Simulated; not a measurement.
# Re2Si4, a composed functional: a self-consistent calculation at fixed positions

Program: an electronic-structure code (development build), plane waves with its own PAW datasets. The cell is a known structure type with other elements put in, then strained and with its atoms displaced. It was generated, and needn't be a real material.

## Input

Lengths are in Å, energies in eV and positions fractional. Keys for the starting density, mixing and convergence are left out.

```yaml
crystal:
  lattice:
    - [3.03508, 0.079481, 0.011201]
    - [0.079481, 3.011027, 0.000582]
    - [0.028244, 0.001468, 8.006397]
  atoms:
    - { symbol: Re, position: [0.736382, 0.83835, 0.73526], spin: 2.0 }
    - { symbol: Re, position: [0.202502, 0.337728, 0.262613], spin: 2.0 }
    - { symbol: Si, position: [0.329188, 0.189588, 0.907414] }
    - { symbol: Si, position: [0.790999, 0.82357, 0.106874] }
    - { symbol: Si, position: [0.718229, 0.777261, 0.428221] }
    - { symbol: Si, position: [0.202831, 0.286284, 0.637361] }
kpoints:
  mp_grid: { grid: [4, 4, 1], shift: [0, 0, 0] }
magnetization:
  spin_polarized: true
scf:
  occupations: { method: fermi_dirac, width: 0.0919 }
hamiltonian:
  pseudopotentials: { kind: paw }
  xc:
    exchange: pbe
    correlation: pbe
    exx: [{ coeff: 0.271, omega: 0.887 }, { coeff: 0.067 }]
basis:
  ecutwfc: 420
```

## Result

The hybrid ran on the mesh above. Its free energy and density were then corrected to a 6×6×3 mesh, by adding the change that a PBE run showed between the two meshes.

- Free energy: -24278.3745 eV per cell, -4046.3957 eV per atom (its zero depends on the PAW datasets)
- Valence electrons: 46
- k-points at the start of the run: 10
- Spin: collinear, with every site's spin moment under 0.01 μB

Electrons near each atom are the smooth valence density's integral over a sphere (radii in Å: Re 1.40, Si 1.40). The spheres may overlap, only waves up to 11 Å⁻¹ are summed, and the values aren't ionic charges.

| Atom | Electrons |
|---|---|
| Re 1 | 14.94 |
| Re 2 | 14.31 |
| Si 3 | 4.46 |
| Si 4 | 4.19 |
| Si 5 | 4.11 |
| Si 6 | 5.05 |

Long-wave Fourier components of the smooth valence density, as the integral over the cell of the density times exp(-iG·r), in electrons:

| h k l | d, Å | Re | Im |
|---|---|---|---|
| 0 0 1 | 8.006 | -2.14 | 0.83 |
| 0 0 2 | 4.003 | -18.8 | -0.85 |
| 1 0 0 | 3.032 | 1.67 | 0.48 |
| 0 1 0 | 3.008 | 0.96 | -0.05 |
| 1 0 1 | 2.842 | -13.5 | -3.52 |
| 1 0 -1 | 2.829 | 12.7 | 2.76 |
| 0 1 1 | 2.816 | -10.5 | 7.60 |
| 0 1 -1 | 2.816 | 11.6 | -8.35 |
| 0 0 3 | 2.669 | 3.82 | -0.27 |
| 1 0 2 | 2.425 | 0.68 | -0.16 |
| 1 0 -2 | 2.409 | -3.60 | 0.20 |
| 0 1 2 | 2.405 | 1.93 | -0.73 |
| 0 1 -2 | 2.405 | -1.69 | 1.36 |
| 1 1 0 | 2.194 | -10.9 | 3.96 |

This state isn't known to be the ground state.
